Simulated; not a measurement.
# La2SbCoAs2, PBE: a self-consistent calculation at fixed positions

Program: an electronic-structure code (development build), plane waves with its own PAW datasets. The cell is a crystal's, with a point defect. It was generated, and needn't be a real material.

## Input

Lengths are in Å, energies in eV and positions fractional. Keys for the starting density, mixing and convergence are left out.

```yaml
crystal:
  lattice:
    - [4.096086, -0.061581, 0.033559]
    - [-0.061581, 4.034, -0.067481]
    - [0.068403, -0.137546, 8.586497]
  atoms:
    - { symbol: La, position: [0.948414, 0.57816, 0.300783] }
    - { symbol: La, position: [0.488472, 0.03268, 0.702064] }
    - { symbol: Sb, position: [0.972582, 0.041477, 0.019638] }
    - { symbol: Co, position: [0.486425, 0.531483, 0.003015] }
    - { symbol: As, position: [0.049541, 0.473118, 0.666273] }
    - { symbol: As, position: [0.533257, 0.125088, 0.364991] }
kpoints:
  mp_grid: { grid: [5, 5, 2], shift: [0.0, 0.5, 0.5] }
magnetization:
  spin_polarized: false
scf:
  occupations: { method: gaussian, width: 0.0721 }
  lower_state_search: "off"
hamiltonian:
  pseudopotentials: { kind: paw }
  xc: pbe
basis:
  ecutwfc: 420
```

## Result

- Free energy: -33824.6858 eV per cell, -5637.4476 eV per atom (its zero depends on the PAW datasets)
- Energy extrapolated to zero smearing: -33824.6741 eV per cell
- Valence electrons: 84
- k-points at the start of the run: 25
- Spin: not polarised

Electrons near each atom are the smooth valence density's integral over a sphere (radii in Å: La 1.40, Sb 1.40, Co 1.39, As 1.40). The spheres may overlap, only waves up to 11 Å⁻¹ are summed, and the values aren't ionic charges.

| Atom | Electrons |
|---|---|
| La 1 | 8.44 |
| La 2 | 8.41 |
| Sb 3 | 13.07 |
| Co 4 | 16.22 |
| As 5 | 14.21 |
| As 6 | 14.27 |

Long-wave Fourier components of the smooth valence density, as its integral over the cell times exp(-iG·r), in electrons:

| h k l | d, Å | Re | Im |
|---|---|---|---|
| 0 0 1 | 8.582 | 7.72 | -0.34 |
| 0 0 2 | 4.291 | 7.29 | -1.64 |
| 1 0 0 | 4.094 | -4.11 | 1.03 |
| 0 1 0 | 4.031 | -6.20 | -8.85 |
| 1 0 1 | 3.718 | 5.39 | 6.97 |
| 0 1 -1 | 3.695 | -2.25 | 13.0 |
| 1 0 -1 | 3.673 | -8.79 | -6.33 |
| 0 1 1 | 3.604 | -4.67 | -1.26 |
| 0 1 -2 | 2.987 | -3.96 | -8.54 |
| 1 0 2 | 2.985 | -12.8 | -14.4 |
| 1 0 -2 | 2.940 | -2.03 | 16.1 |
| 1 -1 0 | 2.916 | -3.57 | 2.44 |
| 0 1 2 | 2.892 | 3.05 | 10.9 |
| 0 0 3 | 2.861 | 44.1 | -9.42 |

This state isn't known to be the ground state.
